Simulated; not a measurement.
# CsCd4As3, a composed functional: a self-consistent calculation at fixed positions

Program: an electronic-structure code (development build), plane waves with its own PAW datasets. The cell is a known structure type with other elements put in, at an estimated volume. It was generated, and needn't be a real material.

## Input

Lengths are in Å, energies in eV and positions fractional. Keys for the starting density, mixing and convergence are left out.

```yaml
crystal:
  lattice:
    - [2.358317, 4.084717, 0.0]
    - [-2.358317, 4.084717, 0.0]
    - [0.0, -2.723145, 11.887406]
  atoms:
    - { symbol: Cs, position: [0.5, 0.5, 0.5] }
    - { symbol: Cd, position: [0.09568, 0.09568, 0.28704] }
    - { symbol: Cd, position: [0.90432, 0.90432, 0.71296] }
    - { symbol: Cd, position: [0.29908, 0.29908, 0.89724] }
    - { symbol: Cd, position: [0.70092, 0.70092, 0.10276] }
    - { symbol: As, position: [0.22053, 0.22053, 0.66159] }
    - { symbol: As, position: [0.77947, 0.77947, 0.33841] }
    - { symbol: As, position: [0.0, 0.0, 0.0] }
kpoints:
  mp_grid: { grid: [5, 5, 2], shift: [0.0, 0.0, 0.5] }
magnetization:
  spin_polarized: false
scf:
  occupations: { method: fermi_dirac }
  lower_state_search: "off"
hamiltonian:
  pseudopotentials: { kind: paw }
  xc: { exchange: b88, correlation: lyp }
basis:
  ecutwfc: 420
```

## Result

- Free energy: -53371.1470 eV per cell, -6671.3934 eV per atom (its zero depends on the PAW datasets)
- Energy extrapolated to zero smearing: -53371.1289 eV per cell
- Valence electrons: 134
- k-points at the start of the run: 15
- Spin: not polarised

Electrons near each atom are the smooth valence density's integral over a sphere (radii in Å: Cs 1.40, Cd 1.40, As 1.40). The spheres may overlap, only waves up to 11 Å⁻¹ are summed, and the values aren't ionic charges.

| Atom | Electrons |
|---|---|
| Cs 1 | 6.76 |
| Cd 2 | 18.68 |
| Cd 3 | 18.68 |
| Cd 4 | 18.60 |
| Cd 5 | 18.60 |
| As 6 | 14.02 |
| As 7 | 14.02 |
| As 8 | 13.89 |

Long-wave Fourier components of the smooth valence density, as its integral over the cell times exp(-iG·r), in electrons:

| h k l | d, Å | Re | Im |
|---|---|---|---|
| 0 0 1 | 11.887 | 12.9 | 0.00 |
| 0 0 2 | 5.944 | -14.0 | 0.00 |
| 0 1 0 | 4.058 | 28.0 | 0.00 |
| 1 0 0 | 4.058 | 28.0 | 0.00 |
| 1 1 -1 | 4.058 | 28.0 | 0.00 |
| 0 1 -1 | 3.982 | -19.9 | 0.00 |
| 1 0 -1 | 3.982 | -19.9 | 0.00 |
| 1 1 0 | 3.982 | -19.9 | 0.00 |
| 0 0 3 | 3.962 | 39.5 | 0.00 |
| 0 1 1 | 3.713 | 20.1 | 0.00 |
| 1 0 1 | 3.713 | 20.1 | 0.00 |
| 1 1 -2 | 3.713 | 20.1 | 0.00 |
| 1 1 1 | 3.545 | -34.1 | 0.00 |
| 0 1 -2 | 3.545 | -34.1 | 0.00 |

This state isn't known to be the ground state.
